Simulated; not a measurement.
# La2GeMgO6, a composed functional: a self-consistent calculation at fixed positions

Program: an electronic-structure code (development build), plane waves with its own PAW datasets. The cell is strained, with displaced atoms. It was generated, and needn't be a real material.

## Input

Lengths are in Å, energies in eV and positions fractional. Keys for the starting density, mixing and convergence are left out.

```yaml
crystal:
  lattice:
    - [2.771613, 1.606083, 4.476467]
    - [-2.810349, 1.609342, 4.49933]
    - [-0.016546, -3.226545, 4.491881]
  atoms:
    - { symbol: La, position: [0.77307, 0.759517, 0.748402] }
    - { symbol: Ge, position: [0.528737, 0.508909, 0.497476] }
    - { symbol: Mg, position: [0.006305, 0.00996, 0.998314] }
    - { symbol: O, position: [0.698881, 0.269903, 0.766397] }
    - { symbol: O, position: [0.806698, 0.676746, 0.264538] }
    - { symbol: O, position: [0.258883, 0.808514, 0.67648] }
    - { symbol: O, position: [0.20953, 0.337829, 0.724929] }
    - { symbol: O, position: [0.734864, 0.215507, 0.319414] }
    - { symbol: O, position: [0.319693, 0.7184, 0.211648] }
    - { symbol: La, position: [0.223862, 0.282898, 0.230782] }
kpoints:
  mp_grid: { grid: [3, 2, 2], shift: [0, 0, 0] }
magnetization:
  spin_polarized: false
scf:
  occupations: { method: fermi_dirac }
hamiltonian:
  pseudopotentials: { kind: paw }
  xc: { preset: r2scan0, exx: 0.279 }
basis:
  ecutwfc: 500
```

## Result

The hybrid ran on the mesh above. Its free energy and density were then corrected to a 4×4×4 mesh, by adding the change that an r2SCAN run showed between the two meshes.

- Free energy: -22180.8894 eV per cell, -2218.0889 eV per atom (its zero depends on the PAW datasets)
- Valence electrons: 82
- k-points at the start of the run: 8
- Spin: not polarised

Electrons near each atom are the smooth valence density's integral over a sphere (radii in Å: La 1.40, Ge 1.40, Mg 1.40, O 0.95). The spheres may overlap, only waves up to 11 Å⁻¹ are summed, and the values aren't ionic charges.

| Atom | Electrons |
|---|---|
| La 1 | 8.07 |
| Ge 2 | 14.91 |
| Mg 3 | 9.58 |
| O 4 | 5.87 |
| O 5 | 5.89 |
| O 6 | 5.78 |
| O 7 | 5.79 |
| O 8 | 5.81 |
| O 9 | 5.78 |
| La 10 | 8.10 |

Long-wave Fourier components of the smooth valence density, as its integral over the cell times exp(-iG·r), in electrons:

| h k l | d, Å | Re | Im |
|---|---|---|---|
| 0 1 0 | 4.561 | -7.96 | 0.15 |
| 0 0 1 | 4.552 | -6.58 | 0.00 |
| 1 0 0 | 4.536 | -2.43 | 1.69 |
| 1 1 1 | 4.489 | -6.80 | 1.78 |
| 0 1 1 | 3.940 | 16.3 | 1.52 |
| 1 1 0 | 3.924 | 16.7 | -1.70 |
| 1 0 1 | 3.917 | 16.2 | -2.79 |
| 0 1 -1 | 2.792 | 13.3 | -2.25 |
| 1 -1 0 | 2.791 | 12.7 | -0.14 |
| 1 0 -1 | 2.790 | 13.9 | -2.81 |
| 1 2 1 | 2.771 | 15.2 | -2.34 |
| 1 1 2 | 2.765 | 15.1 | -3.42 |
| 2 1 1 | 2.752 | 14.0 | -3.92 |
| 1 -1 -1 | 2.381 | -0.97 | 1.99 |

This state isn't known to be the ground state.
